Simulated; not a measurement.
# La2Tl8P6, PBE: a self-consistent calculation at fixed positions

Program: an electronic-structure code (development build), plane waves with its own PAW datasets. The cell is a known structure type with other elements put in, then strained and with its atoms displaced. It was generated, and needn't be a real material.

## Input

Lengths are in Å, energies in eV and positions fractional. Keys for the starting density, mixing and convergence are left out.

```yaml
crystal:
  lattice:
    - [6.322525, 0.122785, 0.220825]
    - [0.122785, 6.587166, -0.001448]
    - [0.280529, -0.001839, 8.301655]
  atoms:
    - { symbol: La, position: [0.24813, 0.210785, 0.014841] }
    - { symbol: La, position: [0.716928, 0.729174, 0.955136] }
    - { symbol: Tl, position: [0.496948, 0.017793, 0.676474] }
    - { symbol: Tl, position: [0.511254, 0.469916, 0.65273] }
    - { symbol: Tl, position: [0.981372, 0.482955, 0.672915] }
    - { symbol: Tl, position: [0.018241, 0.014981, 0.664656] }
    - { symbol: Tl, position: [0.952007, 0.005858, 0.311914] }
    - { symbol: Tl, position: [0.975207, 0.544214, 0.352553] }
    - { symbol: Tl, position: [0.527832, 0.517609, 0.350049] }
    - { symbol: Tl, position: [0.509884, 0.981206, 0.350828] }
    - { symbol: P, position: [0.771504, 0.260251, 0.828038] }
    - { symbol: P, position: [0.243331, 0.732711, 0.84401] }
    - { symbol: P, position: [0.281478, 0.746061, 0.139274] }
    - { symbol: P, position: [0.756155, 0.245676, 0.152811] }
    - { symbol: P, position: [0.257351, 0.254551, 0.4819] }
    - { symbol: P, position: [0.74718, 0.759154, 0.514346] }
kpoints:
  mp_grid: { grid: [3, 3, 2], shift: [0.0, 0.5, 0.0] }
magnetization:
  spin_polarized: false
scf:
  occupations: { method: fermi_dirac }
  lower_state_search: "off"
hamiltonian:
  pseudopotentials: { kind: paw }
  xc: pbe
basis:
  ecutwfc: 420
```

## Result

- Free energy: -108577.2008 eV per cell, -6786.0750 eV per atom (its zero depends on the PAW datasets)
- Energy extrapolated to zero smearing: -108577.0712 eV per cell
- Valence electrons: 156
- k-points at the start of the run: 10
- Spin: not polarised

Electrons near each atom are the smooth valence density's integral over a sphere (radii in Å: La 1.40, Tl 1.40, P 1.39). The spheres may overlap, only waves up to 11 Å⁻¹ are summed, and the values aren't ionic charges.

| Atom | Electrons |
|---|---|
| La 1 | 8.14 |
| La 2 | 8.19 |
| Tl 3 | 11.60 |
| Tl 4 | 11.66 |
| Tl 5 | 11.70 |
| Tl 6 | 11.55 |
| Tl 7 | 11.59 |
| Tl 8 | 11.62 |
| Tl 9 | 11.64 |
| Tl 10 | 11.62 |
| P 11 | 4.73 |
| P 12 | 4.42 |
| P 13 | 4.39 |
| P 14 | 4.49 |
| P 15 | 4.69 |
| P 16 | 5.05 |

Long-wave Fourier components of the smooth valence density, as its integral over the cell times exp(-iG·r), in electrons:

| h k l | d, Å | Re | Im |
|---|---|---|---|
| 0 0 1 | 8.287 | -29.6 | 3.58 |
| 0 1 0 | 6.583 | 0.98 | -0.18 |
| 1 0 0 | 6.308 | -2.37 | 8.04 |
| 1 0 1 | 5.194 | 3.61 | -4.72 |
| 0 1 -1 | 5.161 | -1.48 | 2.03 |
| 0 1 1 | 5.149 | 7.90 | -1.72 |
| 1 0 -1 | 4.861 | -0.78 | -4.57 |
| 1 1 0 | 4.644 | -7.13 | -6.18 |
| 1 -1 0 | 4.471 | 6.87 | -3.24 |
| 0 0 2 | 4.143 | -20.1 | 2.94 |
| 1 1 1 | 4.138 | 4.32 | -5.38 |
| 1 -1 1 | 4.020 | 3.23 | 0.25 |
| 1 1 -1 | 3.969 | -0.67 | -0.85 |
| 1 -1 -1 | 3.854 | -4.19 | 3.86 |

This state isn't known to be the ground state.
